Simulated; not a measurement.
# Ge2O8Mn2Li4, PBE: a self-consistent calculation at fixed positions

Program: an electronic-structure code (development build), plane waves with its own PAW datasets. The cell is a known structure type with other elements put in, at an estimated volume. It was generated, and needn't be a real material.

## Input

Lengths are in Å, energies in eV and positions fractional. Keys for the starting density, mixing and convergence are left out.

```yaml
crystal:
  lattice:
    - [6.28897324, 0.0, 0.0]
    - [0.0, 5.18082595, 0.0]
    - [0.0, 0.0, 4.85880006]
  atoms:
    - { symbol: Ge, position: [0.5, 0.187, 0.001] }
    - { symbol: Ge, position: [0.0, 0.813, 0.501] }
    - { symbol: O, position: [0.5, 0.194, 0.38] }
    - { symbol: O, position: [0.0, 0.806, 0.88] }
    - { symbol: O, position: [0.286, 0.34, 0.893] }
    - { symbol: O, position: [0.214, 0.66, 0.393] }
    - { symbol: O, position: [0.714, 0.34, 0.893] }
    - { symbol: O, position: [0.786, 0.66, 0.393] }
    - { symbol: Mn, position: [0.0, 0.179, 0.0], spin: 4.5 }
    - { symbol: Mn, position: [0.5, 0.821, 0.5], spin: -4.5 }
    - { symbol: Li, position: [0.259, 0.333, 0.51] }
    - { symbol: Li, position: [0.241, 0.667, 0.01] }
    - { symbol: Li, position: [0.741, 0.333, 0.51] }
    - { symbol: Li, position: [0.759, 0.667, 0.01] }
    - { symbol: O, position: [0.0, 0.16, 0.441] }
    - { symbol: O, position: [0.5, 0.84, 0.941] }
kpoints:
  mp_grid: { grid: [3, 4, 4], shift: [0.0, 0.0, 0.5] }
magnetization:
  spin_polarized: true
scf:
  occupations: { method: fermi_dirac, width: 0.0111 }
hamiltonian:
  pseudopotentials: { kind: paw }
  xc: pbe
basis:
  ecutwfc: 420
```

## Result

- Free energy: -21753.1422 eV per cell, -1359.5714 eV per atom (its zero depends on the PAW datasets)
- Energy extrapolated to zero smearing: -21753.1422 eV per cell
- Valence electrons: 118
- k-points at the start of the run: 16
- Spin: collinear
- Total spin moment of the cell: about 0.0 μB

Electrons near each atom are the smooth valence density's integral over a sphere (radii in Å: Ge 1.40, O 0.95, Mn 1.40, Li 1.40). The spheres may overlap, only waves up to 11 Å⁻¹ are summed, and the values aren't ionic charges. The spin moments are the program's own, from other spheres that don't overlap.

| Atom | Electrons | Spin moment, μB |
|---|---|---|
| Ge 1 | 15.47 | 0.00 |
| Ge 2 | 15.47 | 0.00 |
| O 3 | 5.79 | -0.07 |
| O 4 | 5.79 | 0.07 |
| O 5 | 5.90 | 0.04 |
| O 6 | 5.90 | -0.04 |
| O 7 | 5.90 | 0.04 |
| O 8 | 5.90 | -0.04 |
| Mn 9 | 14.38 | 3.90 |
| Mn 10 | 14.38 | -3.90 |
| Li 11 | 4.68 | 0.00 |
| Li 12 | 4.68 | 0.00 |
| Li 13 | 4.68 | 0.00 |
| Li 14 | 4.68 | 0.00 |
| O 15 | 5.73 | 0.06 |
| O 16 | 5.73 | -0.06 |

Long-wave Fourier components of the smooth valence density, as its integral over the cell times exp(-iG·r), in electrons:

| h k l | d, Å | Re | Im |
|---|---|---|---|
| 0 1 0 | 5.181 | 13.3 | 0.00 |
| 1 1 0 | 3.999 | 0.00 | 4.02 |
| 1 -1 0 | 3.999 | 0.00 | -4.02 |
| 1 0 1 | 3.845 | -3.22 | 0.56 |
| 1 0 -1 | 3.845 | -3.22 | -0.56 |
| 0 1 1 | 3.544 | 1.33 | -30.6 |
| 0 1 -1 | 3.544 | -1.33 | -30.6 |
| 2 0 0 | 3.144 | 34.6 | 0.00 |
| 1 1 1 | 3.088 | 0.87 | 1.90 |
| 1 1 -1 | 3.088 | 0.87 | -1.90 |
| 1 -1 1 | 3.088 | 0.87 | 1.90 |
| 1 -1 -1 | 3.088 | 0.87 | -1.90 |
| 2 1 0 | 2.688 | 34.4 | 0.00 |
| 2 -1 0 | 2.688 | 34.4 | 0.00 |

This state isn't known to be the ground state.
